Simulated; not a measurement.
# K2Eu2Al4, r2SCAN: a self-consistent calculation at fixed positions

Program: an electronic-structure code (development build), plane waves with its own PAW datasets. The cell is a known structure type with other elements put in, at an estimated volume. It was generated, and needn't be a real material.

## Input

Lengths are in Å, energies in eV and positions fractional. Keys for the starting density, mixing and convergence are left out.

```yaml
crystal:
  lattice:
    - [1.99604126, 3.45724202, 0.0]
    - [-3.99208253, 6.91448405, 0.0]
    - [0.0, -2.30482768, 7.07393754]
  atoms:
    - { symbol: K, position: [0.0, 0.0, 0.0] }
    - { symbol: K, position: [0.0, 0.5, 0.0] }
    - { symbol: Eu, position: [0.5, 0.25, 0.5] }
    - { symbol: Eu, position: [0.5, 0.75, 0.5] }
    - { symbol: Al, position: [0.2352, 0.1176, 0.7056] }
    - { symbol: Al, position: [0.2352, 0.6176, 0.7056] }
    - { symbol: Al, position: [0.7648, 0.3824, 0.2944] }
    - { symbol: Al, position: [0.7648, 0.8824, 0.2944] }
kpoints:
  mp_grid: { grid: [5, 3, 3], shift: [0.5, 0.0, 0.0] }
magnetization:
  spin_polarized: true
scf:
  occupations: { method: gaussian, width: 0.1419 }
hamiltonian:
  pseudopotentials: { kind: paw }
  xc: r2scan
basis:
  ecutwfc: 500
```

## Result

- Free energy: -22798.9531 eV per cell, -2849.8691 eV per atom (its zero depends on the PAW datasets)
- Energy extrapolated to zero smearing: -22798.9292 eV per cell
- Valence electrons: 64
- k-points at the start of the run: 23 (the crystal's symmetry wasn't imposed)
- Spin: collinear
- Total spin moment of the cell: about 0.0 μB

Electrons near each atom are the smooth valence density's integral over a sphere (radii in Å: K 1.40, Eu 1.40, Al 1.40). The spheres may overlap, only waves up to 11 Å⁻¹ are summed, and the values aren't ionic charges. The spin moments are the program's own, from other spheres that don't overlap.

| Atom | Electrons | Spin moment, μB |
|---|---|---|
| K 1 | 7.97 | 0.00 |
| K 2 | 7.97 | 0.00 |
| Eu 3 | 15.17 | 6.76 |
| Eu 4 | 15.17 | -6.76 |
| Al 5 | 2.07 | 0.09 |
| Al 6 | 2.07 | -0.09 |
| Al 7 | 2.07 | 0.09 |
| Al 8 | 2.07 | -0.09 |

Long-wave Fourier components of the smooth valence density, as its integral over the cell times exp(-iG·r), in electrons:

| h k l | d, Å | Re | Im |
|---|---|---|---|
| 0 0 1 | 7.074 | -17.1 | 0.00 |
| 0 0 2 | 3.537 | 30.6 | 0.00 |
| 0 2 0 | 3.412 | -9.84 | 0.00 |
| 1 0 0 | 3.412 | -9.86 | 0.00 |
| 1 2 -1 | 3.412 | -9.88 | 0.00 |
| 0 2 -1 | 3.287 | 29.0 | 0.00 |
| 1 0 -1 | 3.287 | 29.2 | 0.00 |
| 1 2 0 | 3.287 | 29.2 | 0.00 |
| 0 2 1 | 2.897 | 29.7 | 0.00 |
| 1 0 1 | 2.897 | 29.7 | 0.00 |
| 1 2 -2 | 2.897 | 29.7 | 0.00 |
| 0 2 -2 | 2.680 | -7.70 | 0.00 |
| 1 0 -2 | 2.680 | -7.86 | 0.00 |
| 1 2 1 | 2.680 | -7.86 | 0.00 |

This state isn't known to be the ground state.
